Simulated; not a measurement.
# PtO8Hg3, a composed functional: a self-consistent calculation at fixed positions

Program: an electronic-structure code (development build), plane waves with its own PAW datasets. The cell is a known structure type with other elements put in, at an estimated volume. It was generated, and needn't be a real material.

## Input

Lengths are in Å, energies in eV and positions fractional. Keys for the starting density, mixing and convergence are left out.

```yaml
crystal:
  lattice:
    - [-3.193267, 3.193267, 3.657691]
    - [3.193267, -3.193267, 3.657691]
    - [3.193267, 3.193267, -3.657691]
  atoms:
    - { symbol: Pt, position: [0.0, 0.0, 0.0] }
    - { symbol: O, position: [0.66945, 0.66945, 0.72062] }
    - { symbol: O, position: [0.33055, 0.05117, 0.0] }
    - { symbol: O, position: [0.94883, 0.94883, 0.27938] }
    - { symbol: O, position: [0.05117, 0.33055, 0.0] }
    - { symbol: O, position: [0.76732, 0.76732, 0.57304] }
    - { symbol: O, position: [0.23268, 0.80572, 0.0] }
    - { symbol: O, position: [0.19428, 0.19428, 0.42696] }
    - { symbol: O, position: [0.80572, 0.23268, 0.0] }
    - { symbol: Hg, position: [0.75, 0.25, 0.5] }
    - { symbol: Hg, position: [0.25, 0.75, 0.5] }
    - { symbol: Hg, position: [0.5, 0.5, 0.0] }
kpoints:
  mp_grid: { grid: [4, 4, 4], shift: [0.0, 0.0, 0.0] }
magnetization:
  spin_polarized: false
scf:
  occupations: { method: fermi_dirac }
  lower_state_search: "off"
hamiltonian:
  pseudopotentials: { kind: paw }
  xc: { exchange: rpw86, correlation: pbe }
basis:
  ecutwfc: 420
```

## Result

- Free energy: -58840.5731 eV per cell, -4903.3811 eV per atom (its zero depends on the PAW datasets)
- Energy extrapolated to zero smearing: -58840.4835 eV per cell
- Valence electrons: 126
- k-points at the start of the run: 13
- Spin: not polarised

Electrons near each atom are the smooth valence density's integral over a sphere (radii in Å: Pt 1.40, O 0.95, Hg 1.40). The spheres may overlap, only waves up to 11 Å⁻¹ are summed, and the values aren't ionic charges.

| Atom | Electrons |
|---|---|
| Pt 1 | 18.78 |
| O 2 | 5.80 |
| O 3 | 5.80 |
| O 4 | 5.80 |
| O 5 | 5.80 |
| O 6 | 5.76 |
| O 7 | 5.76 |
| O 8 | 5.76 |
| O 9 | 5.76 |
| Hg 10 | 18.47 |
| Hg 11 | 18.47 |
| Hg 12 | 18.52 |

Long-wave Fourier components of the smooth valence density, as its integral over the cell times exp(-iG·r), in electrons:

| h k l | d, Å | Re | Im |
|---|---|---|---|
| 0 1 0 | 4.811 | 7.42 | 0.00 |
| 0 1 -1 | 4.811 | 7.42 | 0.00 |
| 1 0 0 | 4.811 | 7.42 | 0.00 |
| 1 0 -1 | 4.811 | 7.42 | 0.00 |
| 0 0 1 | 4.516 | 7.30 | 0.00 |
| 1 -1 0 | 4.516 | 7.30 | 0.00 |
| 1 1 -1 | 3.658 | 2.60 | 0.00 |
| 1 -1 1 | 3.193 | 31.3 | 0.00 |
| 1 -1 -1 | 3.193 | 31.3 | 0.00 |
| 0 2 -1 | 2.842 | 41.7 | 10.1 |
| 1 1 0 | 2.842 | 41.7 | -10.1 |
| 1 1 -2 | 2.842 | 41.7 | -10.1 |
| 2 0 -1 | 2.842 | 41.7 | 10.1 |
| 2 -1 0 | 2.661 | -5.66 | 11.9 |

This state isn't known to be the ground state.
